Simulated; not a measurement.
# F6CrCs2, r2SCAN: a self-consistent calculation at fixed positions

Program: an electronic-structure code (development build), plane waves with its own PAW datasets. The cell is strained, with displaced atoms. It was generated, and needn't be a real material.

## Input

Lengths are in Å, energies in eV and positions fractional. Keys for the starting density, mixing and convergence are left out.

```yaml
crystal:
  lattice:
    - [0.146948, 4.664123, 4.732721]
    - [4.526819, 0.144174, 4.735495]
    - [4.478093, 4.61817, 0.192901]
  atoms:
    - { symbol: F, position: [0.868438, 0.172936, 0.163329] }
    - { symbol: F, position: [0.19916, 0.794109, 0.188267] }
    - { symbol: F, position: [0.194226, 0.798263, 0.799945] }
    - { symbol: F, position: [0.844678, 0.184408, 0.768079] }
    - { symbol: F, position: [0.17458, 0.188563, 0.802908] }
    - { symbol: F, position: [0.820726, 0.769185, 0.212548] }
    - { symbol: Cr, position: [0.012728, 0.953746, 0.009094] }
    - { symbol: Cs, position: [0.216963, 0.209346, 0.298623] }
    - { symbol: Cs, position: [0.762224, 0.784407, 0.713434] }
kpoints:
  mp_grid: { grid: [4, 4, 4], shift: [0.0, 0.5, 0.5] }
magnetization:
  spin_polarized: false
scf:
  occupations: { method: fermi_dirac, width: 0.0243 }
  lower_state_search: "off"
hamiltonian:
  pseudopotentials: { kind: paw }
  xc: r2scan
basis:
  ecutwfc: 500
```

## Result

- Free energy: -19619.1841 eV per cell, -2179.9093 eV per atom (its zero depends on the PAW datasets)
- Energy extrapolated to zero smearing: -19619.1505 eV per cell
- Valence electrons: 74
- k-points at the start of the run: 32
- Spin: not polarised

Electrons near each atom are the smooth valence density's integral over a sphere (radii in Å: F 0.96, Cr 1.40, Cs 1.40). The spheres may overlap, only waves up to 11 Å⁻¹ are summed, and the values aren't ionic charges.

| Atom | Electrons |
|---|---|
| F 1 | 6.81 |
| F 2 | 6.83 |
| F 3 | 6.86 |
| F 4 | 6.76 |
| F 5 | 6.77 |
| F 6 | 6.78 |
| Cr 7 | 17.04 |
| Cs 8 | 6.70 |
| Cs 9 | 6.68 |

Long-wave Fourier components of the smooth valence density, as its integral over the cell times exp(-iG·r), in electrons:

| h k l | d, Å | Re | Im |
|---|---|---|---|
| 1 1 1 | 5.430 | 24.1 | 2.59 |
| 0 1 0 | 5.210 | 26.6 | 4.37 |
| 1 0 0 | 5.199 | 31.5 | -2.85 |
| 0 0 1 | 5.136 | 20.7 | 0.43 |
| 1 1 0 | 4.631 | 16.6 | -2.22 |
| 1 0 1 | 4.565 | 15.9 | -3.24 |
| 0 1 1 | 4.425 | 17.1 | 4.61 |
| 2 1 1 | 3.319 | 12.3 | -0.87 |
| 1 2 1 | 3.270 | 9.07 | 3.15 |
| 1 1 2 | 3.211 | 9.74 | -1.40 |
| 0 1 -1 | 3.187 | 7.05 | 2.14 |
| 1 -1 0 | 3.145 | 12.2 | -0.91 |
| 1 0 -1 | 3.134 | 11.7 | -1.19 |
| 2 2 1 | 2.849 | 7.48 | 0.99 |

This state isn't known to be the ground state.
